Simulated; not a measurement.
# HoSbNi, PBE: a self-consistent calculation at fixed positions

Program: an electronic-structure code (development build), plane waves with its own PAW datasets. The cell is a known structure type with other elements put in, then strained and with its atoms displaced. It was generated, and needn't be a real material.

## Input

Lengths are in Å, energies in eV and positions fractional. Keys for the starting density, mixing and convergence are left out.

```yaml
crystal:
  lattice:
    - [0.005627, 3.212787, 3.318139]
    - [3.28289, 0.063192, 3.260574]
    - [3.273921, 3.146252, 0.072162]
  atoms:
    - { symbol: Ho, position: [0.557965, 0.487484, 0.490201], spin: 4.0 }
    - { symbol: Sb, position: [0.074197, 0.979294, 0.975808], spin: 0.0 }
    - { symbol: Ni, position: [0.323735, 0.239944, 0.167259], spin: 2.0 }
kpoints:
  mp_grid: { grid: [5, 5, 5], shift: [0.0, 0.0, 0.0] }
magnetization:
  spin_polarized: true
scf:
  occupations: { method: tetrahedron }
hamiltonian:
  pseudopotentials: { kind: paw }
  xc: pbe
basis:
  ecutwfc: 420
```

## Result

- Free energy: -23645.6164 eV per cell, -7881.8721 eV per atom (its zero depends on the PAW datasets)
- Valence electrons: 54
- k-points at the start of the run: 63
- Spin: collinear
- Total spin moment of the cell: about 4.0 μB

Electrons near each atom are the smooth valence density's integral over a sphere (radii in Å: Ho 1.40, Sb 1.40, Ni 1.38). The spheres may overlap, only waves up to 11 Å⁻¹ are summed, and the values aren't ionic charges. The spin moments are the program's own, from other spheres that don't overlap.

| Atom | Electrons | Spin moment, μB |
|---|---|---|
| Ho 1 | 18.94 | 3.73 |
| Sb 2 | 13.21 | 0.01 |
| Ni 3 | 17.68 | 0.14 |

Long-wave Fourier components of the smooth valence density, as its integral over the cell times exp(-iG·r), in electrons:

| h k l | d, Å | Re | Im |
|---|---|---|---|
| 1 1 1 | 3.778 | -6.54 | 16.4 |
| 1 0 0 | 3.769 | -11.8 | -12.7 |
| 0 1 0 | 3.678 | -4.00 | -14.7 |
| 0 0 1 | 3.665 | 2.44 | -12.2 |
| 0 1 1 | 3.276 | 11.4 | -3.20 |
| 1 1 0 | 3.251 | 9.53 | -1.60 |
| 1 0 1 | 3.146 | 8.10 | -7.80 |
| 1 2 1 | 2.313 | 29.2 | 0.19 |
| 2 1 1 | 2.308 | 25.5 | -14.1 |
| 1 0 -1 | 2.302 | 21.9 | -18.1 |
| 1 -1 0 | 2.270 | 25.2 | -14.2 |
| 1 1 2 | 2.268 | 26.5 | 4.97 |
| 0 1 -1 | 2.216 | 27.1 | -4.98 |
| 2 2 1 | 1.981 | -5.93 | -8.29 |

This state isn't known to be the ground state. An open f shell has many self-consistent states, and a run often ends in a higher one.
